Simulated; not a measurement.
# GeMn3P, a composed functional: a self-consistent calculation at fixed positions

Program: an electronic-structure code (development build), plane waves with its own PAW datasets. The cell is a known structure type with other elements put in, at an estimated volume. It was generated, and needn't be a real material.

## Input

Lengths are in Å, energies in eV and positions fractional. Keys for the starting density, mixing and convergence are left out.

```yaml
crystal:
  lattice:
    - [4.052625, 0.0, 0.0]
    - [0.0, 4.052625, 0.0]
    - [0.0, 0.0, 4.052625]
  atoms:
    - { symbol: Ge, position: [0.0, 0.0, 0.0] }
    - { symbol: Mn, position: [0.0, 0.5, 0.5], spin: 4.5 }
    - { symbol: Mn, position: [0.5, 0.0, 0.5], spin: -4.5 }
    - { symbol: Mn, position: [0.5, 0.5, 0.0], spin: 4.5 }
    - { symbol: P, position: [0.5, 0.5, 0.5] }
kpoints:
  mp_grid: { grid: [5, 5, 5], shift: [0, 0, 0] }
magnetization:
  spin_polarized: true
scf:
  occupations: { method: fermi_dirac }
hamiltonian:
  pseudopotentials: { kind: paw }
  xc:
    exchange: pbe
    correlation: pbe
    exx: { coeff: 0.113, omega: 0.151 }
basis:
  ecutwfc: 420
```

## Result

- Free energy: -16743.8298 eV per cell, -3348.7660 eV per atom (its zero depends on the PAW datasets)
- Energy extrapolated to zero smearing: -16743.7921 eV per cell
- Valence electrons: 64
- k-points at the start of the run: 18
- Spin: collinear
- Total spin moment of the cell: about 3.1 μB

Electrons near each atom are the smooth valence density's integral over a sphere (radii in Å: Ge 1.40, Mn 1.40, P 1.39). The spheres may overlap, only waves up to 11 Å⁻¹ are summed, and the values aren't ionic charges. The spin moments are the program's own, from other spheres that don't overlap.

| Atom | Electrons | Spin moment, μB |
|---|---|---|
| Ge 1 | 12.81 | -0.04 |
| Mn 2 | 15.06 | 2.67 |
| Mn 3 | 15.07 | -2.48 |
| Mn 4 | 15.06 | 2.67 |
| P 5 | 7.13 | -0.04 |

Long-wave Fourier components of the smooth valence density, as its integral over the cell times exp(-iG·r), in electrons:

| h k l | d, Å | Re | Im |
|---|---|---|---|
| 0 0 1 | 4.053 | -3.92 | 0.00 |
| 0 1 0 | 4.053 | -3.93 | 0.00 |
| 1 0 0 | 4.053 | -3.92 | 0.00 |
| 0 1 1 | 2.866 | 0.99 | 0.00 |
| 0 1 -1 | 2.866 | 0.99 | 0.00 |
| 1 0 1 | 2.866 | 0.98 | 0.00 |
| 1 0 -1 | 2.866 | 0.98 | 0.00 |
| 1 1 0 | 2.866 | 0.99 | 0.00 |
| 1 -1 0 | 2.866 | 0.99 | 0.00 |
| 1 1 1 | 2.340 | 33.3 | 0.00 |
| 1 1 -1 | 2.340 | 33.3 | 0.00 |
| 1 -1 1 | 2.340 | 33.3 | 0.00 |
| 1 -1 -1 | 2.340 | 33.3 | 0.00 |
| 0 0 2 | 2.026 | 30.5 | 0.00 |

This state isn't known to be the ground state.
